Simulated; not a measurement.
# Ir2CB2CeO4Yb2H2, a composed functional: a self-consistent calculation at fixed positions

Program: an electronic-structure code (development build), plane waves with its own PAW datasets. The cell is a stack of two films. It was generated, and needn't be a real material.

## Input

Lengths are in Å, energies in eV and positions fractional. Keys for the starting density, mixing and convergence are left out.

```yaml
crystal:
  lattice:
    - [5.767642, 0.006235, 0.114287]
    - [0.626947, 3.62066, 0.076134]
    - [0.161535, 0.146459, 7.784057]
  atoms:
    - { symbol: Ir, position: [0.418055, 0.662187, 0.386678] }
    - { symbol: Ir, position: [0.276694, 0.220372, 0.175024] }
    - { symbol: C, position: [0.854692, 0.948882, 0.269633] }
    - { symbol: B, position: [0.591285, 0.056771, 0.346175] }
    - { symbol: B, position: [0.119483, 0.803035, 0.209819] }
    - { symbol: Ce, position: [0.728395, 0.49722, 0.05932] }
    - { symbol: O, position: [0.191037, 0.251024, 0.800654] }
    - { symbol: O, position: [0.178937, 0.746552, 0.547957] }
    - { symbol: Yb, position: [0.922745, 0.259711, 0.590654] }
    - { symbol: Yb, position: [0.45475, 0.749587, 0.749982] }
    - { symbol: O, position: [0.677569, 0.257904, 0.799117] }
    - { symbol: O, position: [0.702576, 0.776461, 0.545247] }
    - { symbol: H, position: [0.152992, 0.278669, 0.899672] }
    - { symbol: H, position: [0.969807, 0.78304, 0.932436] }
kpoints:
  mp_grid: { grid: [3, 5, 3], shift: [0.5, 0.5, 0.5] }
magnetization:
  spin_polarized: false
scf:
  occupations: { method: fermi_dirac, width: 0.0247 }
  lower_state_search: "off"
hamiltonian:
  pseudopotentials: { kind: paw }
  xc:
    exchange: { pbe: { weight: 1.0, kappa: 1.159, mu: 0.2523 } }
    correlation: { pbe: { weight: 1.0, beta: 0.0761 } }
basis:
  ecutwfc: 420
```

## Result

- Free energy: -61160.7225 eV per cell, -4368.6230 eV per atom (its zero depends on the PAW datasets)
- Energy extrapolated to zero smearing: -61160.7071 eV per cell
- Valence electrons: 130
- k-points at the start of the run: 23
- Spin: not polarised

Electrons near each atom are the smooth valence density's integral over a sphere (radii in Å: Ir 1.40, C 1.06, B 1.15, Ce 1.40, O 0.95, Yb 1.40, H 0.66). The spheres may overlap, only waves up to 11 Å⁻¹ are summed, and the values aren't ionic charges.

| Atom | Electrons |
|---|---|
| Ir 1 | 16.78 |
| Ir 2 | 16.36 |
| C 3 | 3.95 |
| B 4 | 3.51 |
| B 5 | 3.49 |
| Ce 6 | 9.51 |
| O 7 | 6.08 |
| O 8 | 5.83 |
| Yb 9 | 22.32 |
| Yb 10 | 22.49 |
| O 11 | 5.78 |
| O 12 | 5.77 |
| H 13 | 1.65 |
| H 14 | 0.64 |

Long-wave Fourier components of the smooth valence density, as its integral over the cell times exp(-iG·r), in electrons:

| h k l | d, Å | Re | Im |
|---|---|---|---|
| 0 0 1 | 7.776 | -21.1 | 13.4 |
| 1 0 0 | 5.679 | -14.1 | -6.62 |
| 1 0 1 | 4.662 | -16.7 | -5.04 |
| 1 0 -1 | 4.514 | 3.55 | -2.71 |
| 0 0 2 | 3.888 | -16.0 | -16.1 |
| 0 1 0 | 3.618 | -5.73 | 0.23 |
| 0 1 1 | 3.327 | -3.90 | -9.52 |
| 1 1 0 | 3.319 | 11.8 | -36.5 |
| 1 0 2 | 3.260 | 27.9 | -5.60 |
| 0 1 -1 | 3.236 | 2.81 | -7.24 |
| 1 0 -2 | 3.159 | 15.2 | 37.8 |
| 1 1 1 | 3.113 | 6.43 | 20.3 |
| 1 1 -1 | 2.996 | -37.4 | 0.93 |
| 1 -1 0 | 2.840 | -1.99 | 30.3 |

This state isn't known to be the ground state.
